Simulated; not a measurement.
# BaTiO3, a composed functional: a self-consistent calculation at fixed positions

Program: an electronic-structure code (development build), plane waves with its own PAW datasets. The cell matches entry 2100858 of the Crystallography Open Database, at 1.003 times its volume per atom.

## Input

Lengths are in Å, energies in eV and positions fractional. Keys for the starting density, mixing and convergence are left out.

```yaml
crystal:
  lattice:
    - [4.00407666, 0.0, 0.0]
    - [0.0, 4.00407666, 0.0]
    - [0.0, 0.0, 4.02229612]
  atoms:
    - { symbol: Ba, position: [0.0, 0.0, 0.0] }
    - { symbol: Ti, position: [0.5, 0.5, 0.482], spin: 1.0 }
    - { symbol: O, position: [0.5, 0.5, 0.016] }
    - { symbol: O, position: [0.5, 0.0, 0.515] }
    - { symbol: O, position: [0.0, 0.5, 0.515] }
kpoints:
  mp_grid: { grid: [3, 3, 3], shift: [0, 0, 0] }
magnetization:
  spin_polarized: true
scf:
  occupations: { method: fermi_dirac }
hamiltonian:
  pseudopotentials: { kind: paw }
  xc:
    exchange: pbe
    correlation: pbe
    exx: [{ coeff: 0.295, omega: 0.758 }, { coeff: 0.095 }]
basis:
  ecutwfc: 420
```

## Result

The hybrid ran on the mesh above. Its free energy and density were then corrected to a 5×5×5 mesh, by adding the change that a PBE run showed between the two meshes.

- Free energy: -10163.4111 eV per cell, -2032.6822 eV per atom (its zero depends on the PAW datasets)
- Valence electrons: 40
- k-points at the start of the run: 6
- Spin: collinear, with every site's spin moment under 0.01 μB

Electrons near each atom are the smooth valence density's integral over a sphere (radii in Å: Ba 1.40, Ti 1.40, O 0.95). The spheres may overlap, only waves up to 11 Å⁻¹ are summed, and the values aren't ionic charges.

| Atom | Electrons |
|---|---|
| Ba 1 | 7.44 |
| Ti 2 | 11.64 |
| O 3 | 5.75 |
| O 4 | 5.74 |
| O 5 | 5.74 |

Long-wave Fourier components of the smooth valence density, as its integral over the cell times exp(-iG·r), in electrons:

| h k l | d, Å | Re | Im |
|---|---|---|---|
| 0 0 1 | 4.022 | -8.43 | -0.53 |
| 0 1 0 | 4.004 | -8.47 | 0.00 |
| 1 0 0 | 4.004 | -8.47 | 0.00 |
| 0 1 1 | 2.838 | 5.44 | 1.23 |
| 0 1 -1 | 2.838 | 5.44 | -1.23 |
| 1 0 1 | 2.838 | 5.44 | 1.23 |
| 1 0 -1 | 2.838 | 5.44 | -1.23 |
| 1 1 0 | 2.831 | 5.43 | 0.00 |
| 1 -1 0 | 2.831 | 5.43 | 0.00 |
| 1 1 1 | 2.315 | 7.15 | -1.72 |
| 1 1 -1 | 2.315 | 7.15 | 1.72 |
| 1 -1 1 | 2.315 | 7.15 | -1.72 |
| 1 -1 -1 | 2.315 | 7.15 | 1.72 |
| 0 0 2 | 2.011 | 14.6 | -0.73 |

This state isn't known to be the ground state.
